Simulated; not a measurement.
# Mn4Ge4Y4, r2SCAN: a self-consistent calculation at fixed positions

Program: an electronic-structure code (development build), plane waves with its own PAW datasets. The cell matches entry 1533963 of the Crystallography Open Database, at 1.032 times its volume per atom.

## Input

Lengths are in Å, energies in eV and positions fractional. Keys for the starting density, mixing and convergence are left out.

```yaml
crystal:
  lattice:
    - [7.117426, 0.0, 0.0]
    - [0.0, 4.1504, 0.0]
    - [0.0, 0.0, 8.256335]
  atoms:
    - { symbol: Mn, position: [0.151, 0.25, 0.053] }
    - { symbol: Mn, position: [0.349, 0.75, 0.553] }
    - { symbol: Mn, position: [0.651, 0.25, 0.447] }
    - { symbol: Mn, position: [0.849, 0.75, 0.947] }
    - { symbol: Ge, position: [0.271, 0.25, 0.369] }
    - { symbol: Ge, position: [0.229, 0.75, 0.869] }
    - { symbol: Ge, position: [0.771, 0.25, 0.131] }
    - { symbol: Ge, position: [0.729, 0.75, 0.631] }
    - { symbol: "Y", position: [0.024, 0.25, 0.683] }
    - { symbol: "Y", position: [0.476, 0.75, 0.183] }
    - { symbol: "Y", position: [0.524, 0.25, 0.817] }
    - { symbol: "Y", position: [0.976, 0.75, 0.317] }
kpoints:
  mp_grid: { grid: [3, 4, 2], shift: [0.5, 0.5, 0.0] }
magnetization:
  spin_polarized: false
scf:
  occupations: { method: gaussian, width: 0.0609 }
  lower_state_search: "off"
hamiltonian:
  pseudopotentials: { kind: paw }
  xc: r2scan
basis:
  ecutwfc: 500
```

## Result

- Free energy: -48266.8843 eV per cell, -4022.2404 eV per atom (its zero depends on the PAW datasets)
- Energy extrapolated to zero smearing: -48266.8768 eV per cell
- Valence electrons: 160
- k-points at the start of the run: 8
- Spin: not polarised

Electrons near each atom are the smooth valence density's integral over a sphere (radii in Å: Mn 1.40, Ge 1.40, Y 1.40). The spheres may overlap, only waves up to 11 Å⁻¹ are summed, and the values aren't ionic charges.

| Atom | Electrons |
|---|---|
| Mn 1 | 14.26 |
| Mn 2 | 14.26 |
| Mn 3 | 14.26 |
| Mn 4 | 14.26 |
| Ge 5 | 13.09 |
| Ge 6 | 13.09 |
| Ge 7 | 13.09 |
| Ge 8 | 13.09 |
| Y 9 | 8.85 |
| Y 10 | 8.85 |
| Y 11 | 8.85 |
| Y 12 | 8.85 |

Long-wave Fourier components of the smooth valence density, as the integral over the cell of the density times exp(-iG·r), in electrons:

| h k l | d, Å | Re | Im |
|---|---|---|---|
| 1 0 1 | 5.391 | 20.0 | 0.00 |
| 1 0 -1 | 5.391 | 20.0 | 0.00 |
| 0 0 2 | 4.128 | 16.2 | 0.00 |
| 0 1 1 | 3.708 | -23.5 | 0.00 |
| 0 1 -1 | 3.708 | 23.5 | 0.00 |
| 1 0 2 | 3.571 | 16.3 | 0.00 |
| 1 0 -2 | 3.571 | -16.3 | 0.00 |
| 2 0 0 | 3.559 | -32.0 | 0.00 |
| 1 1 1 | 3.289 | -4.93 | 0.00 |
| 1 1 -1 | 3.289 | -4.93 | 0.00 |
| 1 -1 1 | 3.289 | 4.93 | 0.00 |
| 1 -1 -1 | 3.289 | 4.93 | 0.00 |
| 2 0 1 | 3.268 | 0.58 | 0.00 |
| 2 0 -1 | 3.268 | -0.58 | 0.00 |

This state isn't known to be the ground state. Spin polarisation was switched off, and a magnetic state may lie much lower.
